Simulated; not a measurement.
# Cl6K2Mn, PBE +U: a self-consistent calculation at fixed positions

Program: an electronic-structure code (development build), plane waves with its own PAW datasets. The cell is strained, with displaced atoms. It was generated, and needn't be a real material.

## Input

Lengths are in Å, energies in eV and positions fractional. Keys for the starting density, mixing and convergence are left out.

```yaml
crystal:
  lattice:
    - [-0.018905, 4.740776, 4.651755]
    - [4.706282, -0.035076, 4.667926]
    - [4.694152, 4.744817, -0.022947]
  atoms:
    - { symbol: Cl, position: [0.776452, 0.231543, 0.229046] }
    - { symbol: Cl, position: [0.254809, 0.750913, 0.235979] }
    - { symbol: Cl, position: [0.230907, 0.770334, 0.756937] }
    - { symbol: Cl, position: [0.760829, 0.237146, 0.767698] }
    - { symbol: Cl, position: [0.202881, 0.252591, 0.763828] }
    - { symbol: Cl, position: [0.761447, 0.754068, 0.221179] }
    - { symbol: K, position: [0.258991, 0.255183, 0.232353] }
    - { symbol: K, position: [0.748227, 0.726596, 0.765148] }
    - { symbol: Mn, position: [0.00522, 0.971184, 0.018021], spin: 4.5 }
kpoints:
  mp_grid: { grid: [4, 4, 4], shift: [0.5, 0.5, 0.0] }
magnetization:
  spin_polarized: true
scf:
  occupations: { method: gaussian, width: 0.0857 }
hamiltonian:
  pseudopotentials: { kind: paw }
  xc: pbe
  hubbard:
    projectors: all-electron-ortho-atomic
    sites: [{ species: Mn, l: d, u_eff: 6.95 }]
    double_counting: amf
basis:
  ecutwfc: 420
```

## Result

- Free energy: -13466.3611 eV per cell, -1496.2623 eV per atom (its zero depends on the PAW datasets)
- Energy extrapolated to zero smearing: -13466.3611 eV per cell
- Valence electrons: 75
- k-points at the start of the run: 32
- Spin: collinear
- Total spin moment of the cell: about 1.0 μB

Electrons near each atom are the smooth valence density's integral over a sphere (radii in Å: Cl 1.28, K 1.40, Mn 1.40). The spheres may overlap, only waves up to 11 Å⁻¹ are summed, and the values aren't ionic charges. The spin moments are the program's own, from other spheres that don't overlap.

| Atom | Electrons | Spin moment, μB |
|---|---|---|
| Cl 1 | 6.27 | 0.04 |
| Cl 2 | 6.26 | 0.09 |
| Cl 3 | 6.28 | 0.04 |
| Cl 4 | 6.21 | 0.12 |
| Cl 5 | 6.26 | 0.05 |
| Cl 6 | 6.29 | 0.04 |
| K 7 | 7.82 | 0.00 |
| K 8 | 7.82 | 0.00 |
| Mn 9 | 14.97 | 0.43 |

Eigenvalues of the Hubbard occupation matrices (spin up; spin down):

- Mn 9 3d: 0.08 0.32 0.47 1.00 1.00; 0.09 0.09 0.55 0.67 1.00

Long-wave Fourier components of the smooth valence density, as the integral over the cell of the density times exp(-iG·r), in electrons:

| h k l | d, Å | Re | Im |
|---|---|---|---|
| 0 1 0 | 5.467 | 13.4 | 2.19 |
| 0 0 1 | 5.448 | 18.1 | -1.29 |
| 1 0 0 | 5.442 | 16.4 | -0.21 |
| 1 1 1 | 5.413 | 15.5 | 0.54 |
| 1 0 1 | 4.760 | 9.36 | 0.93 |
| 0 1 1 | 4.710 | 9.61 | 0.12 |
| 1 1 0 | 4.671 | 9.64 | 0.01 |
| 1 -1 0 | 3.359 | 13.5 | -1.32 |
| 0 1 -1 | 3.348 | 13.2 | 3.47 |
| 1 1 2 | 3.337 | 13.7 | 0.96 |
| 2 1 1 | 3.320 | 14.1 | -1.18 |
| 1 0 -1 | 3.319 | 14.1 | 0.28 |
| 1 2 1 | 3.314 | 13.4 | 2.52 |
| 1 -1 1 | 2.874 | 10.8 | -3.21 |

This state isn't known to be the ground state.
